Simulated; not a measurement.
# O7SrAl2B2, PBE: a self-consistent calculation at fixed positions

Program: an electronic-structure code (development build), plane waves with its own PAW datasets. The cell is strained, with displaced atoms. It was generated, and needn't be a real material.

## Input

Lengths are in Å, energies in eV and positions fractional. Keys for the starting density, mixing and convergence are left out.

```yaml
crystal:
  lattice:
    - [2.525758, 4.229579, 0.132884]
    - [-2.598868, 4.271789, 0.038051]
    - [0.178662, -2.673219, 7.537243]
  atoms:
    - { symbol: O, position: [0.489167, 0.507198, 0.491812] }
    - { symbol: O, position: [0.320941, 0.957611, 0.796596] }
    - { symbol: O, position: [0.533259, 0.285183, 0.7906] }
    - { symbol: O, position: [0.945655, 0.504049, 0.774351] }
    - { symbol: O, position: [0.468488, 0.035393, 0.201536] }
    - { symbol: O, position: [0.048602, 0.672832, 0.208164] }
    - { symbol: O, position: [0.672646, 0.45867, 0.205793] }
    - { symbol: Sr, position: [0.994083, 0.99021, 0.010549] }
    - { symbol: Al, position: [0.567818, 0.585849, 0.718236] }
    - { symbol: Al, position: [0.427784, 0.437351, 0.295147] }
    - { symbol: B, position: [0.728772, 0.722769, 0.216051] }
    - { symbol: B, position: [0.264714, 0.264675, 0.799206] }
kpoints:
  mp_grid: { grid: [4, 4, 3], shift: [0.0, 0.5, 0.5] }
magnetization:
  spin_polarized: false
scf:
  occupations: { method: fermi_dirac }
  lower_state_search: "off"
hamiltonian:
  pseudopotentials: { kind: paw }
  xc: pbe
basis:
  ecutwfc: 420
```

## Result

- Free energy: -8917.0775 eV per cell, -743.0898 eV per atom (its zero depends on the PAW datasets)
- Energy extrapolated to zero smearing: -8917.0775 eV per cell
- Valence electrons: 64
- k-points at the start of the run: 24
- Spin: not polarised

Electrons near each atom are the smooth valence density's integral over a sphere (radii in Å: O 0.95, Sr 1.40, Al 1.40, B 1.15). The spheres may overlap, only waves up to 11 Å⁻¹ are summed, and the values aren't ionic charges.

| Atom | Electrons |
|---|---|
| O 1 | 5.98 |
| O 2 | 5.93 |
| O 3 | 5.89 |
| O 4 | 5.89 |
| O 5 | 5.81 |
| O 6 | 5.86 |
| O 7 | 5.97 |
| Sr 8 | 8.08 |
| Al 9 | 4.70 |
| Al 10 | 5.92 |
| B 11 | 4.13 |
| B 12 | 4.67 |

Long-wave Fourier components of the smooth valence density, as its integral over the cell times exp(-iG·r), in electrons:

| h k l | d, Å | Re | Im |
|---|---|---|---|
| 0 0 1 | 7.585 | 11.6 | -0.68 |
| 0 1 0 | 4.330 | -5.27 | -0.74 |
| 1 0 0 | 4.317 | -6.57 | -0.04 |
| 1 1 -1 | 4.144 | -5.89 | 2.28 |
| 0 1 -1 | 4.138 | 4.05 | -1.35 |
| 1 1 0 | 4.035 | 3.35 | -0.10 |
| 1 0 -1 | 3.992 | 3.78 | 0.11 |
| 0 0 2 | 3.793 | -19.7 | -1.17 |
| 1 0 1 | 3.551 | 14.4 | 0.37 |
| 0 1 1 | 3.470 | 17.9 | 0.57 |
| 1 1 -2 | 3.337 | 16.0 | 0.96 |
| 0 1 -2 | 3.191 | 1.01 | 1.25 |
| 1 1 1 | 3.172 | 1.38 | -1.64 |
| 1 0 -2 | 3.062 | 0.47 | 1.08 |

This state isn't known to be the ground state.
